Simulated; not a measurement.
# Tl2Ga6, r2SCAN: a self-consistent calculation at fixed positions

Program: an electronic-structure code (development build), plane waves with its own PAW datasets. The cell is a known structure type with other elements put in, at an estimated volume. It was generated, and needn't be a real material.

## Input

Lengths are in Å, energies in eV and positions fractional. Keys for the starting density, mixing and convergence are left out.

```yaml
crystal:
  lattice:
    - [6.77354, 0.0, 0.0]
    - [-3.38677, 5.86606, 0.0]
    - [0.0, 0.0, 3.889737]
  atoms:
    - { symbol: Tl, position: [0.3333, 0.6667, 0.25] }
    - { symbol: Tl, position: [0.6666, 0.3333, 0.75] }
    - { symbol: Ga, position: [0.375, 0.292, 0.25] }
    - { symbol: Ga, position: [0.083, 0.375, 0.75] }
    - { symbol: Ga, position: [0.708, 0.083, 0.25] }
    - { symbol: Ga, position: [0.625, 0.708, 0.75] }
    - { symbol: Ga, position: [0.917, 0.625, 0.25] }
    - { symbol: Ga, position: [0.292, 0.917, 0.75] }
kpoints:
  mp_grid: { grid: [3, 3, 5], shift: [0.0, 0.0, 0.0] }
magnetization:
  spin_polarized: false
scf:
  occupations: { method: fermi_dirac }
  lower_state_search: "off"
hamiltonian:
  pseudopotentials: { kind: paw }
  xc: r2scan
basis:
  ecutwfc: 500
```

## Result

- Free energy: -45653.5384 eV per cell, -5706.6923 eV per atom (its zero depends on the PAW datasets)
- Energy extrapolated to zero smearing: -45653.4838 eV per cell
- Valence electrons: 104
- k-points at the start of the run: 15
- Spin: not polarised

Electrons near each atom are the smooth valence density's integral over a sphere (radii in Å: Tl 1.40, Ga 1.40). The spheres may overlap, only waves up to 11 Å⁻¹ are summed, and the values aren't ionic charges.

| Atom | Electrons |
|---|---|
| Tl 1 | 11.77 |
| Tl 2 | 11.77 |
| Ga 3 | 12.01 |
| Ga 4 | 12.01 |
| Ga 5 | 12.01 |
| Ga 6 | 12.01 |
| Ga 7 | 12.01 |
| Ga 8 | 12.01 |

Long-wave Fourier components of the smooth valence density, as its integral over the cell times exp(-iG·r), in electrons:

| h k l | d, Å | Re | Im |
|---|---|---|---|
| 0 1 0 | 5.866 | -13.0 | 0.00 |
| 1 0 0 | 5.866 | -13.0 | 0.00 |
| 1 -1 0 | 5.866 | -13.0 | 0.00 |
| 1 1 0 | 3.387 | -7.71 | 0.00 |
| 1 -2 0 | 3.387 | -7.71 | 0.00 |
| 2 -1 0 | 3.387 | -7.71 | 0.01 |
| 0 1 1 | 3.242 | -1.31 | 0.00 |
| 0 1 -1 | 3.242 | 1.31 | 0.00 |
| 1 0 1 | 3.242 | 1.32 | 0.00 |
| 1 0 -1 | 3.242 | -1.32 | 0.00 |
| 1 -1 1 | 3.242 | -1.32 | 0.00 |
| 1 -1 -1 | 3.242 | 1.32 | 0.00 |
| 0 2 0 | 2.933 | -13.2 | 0.00 |
| 2 0 0 | 2.933 | -13.2 | 0.00 |

This state isn't known to be the ground state.
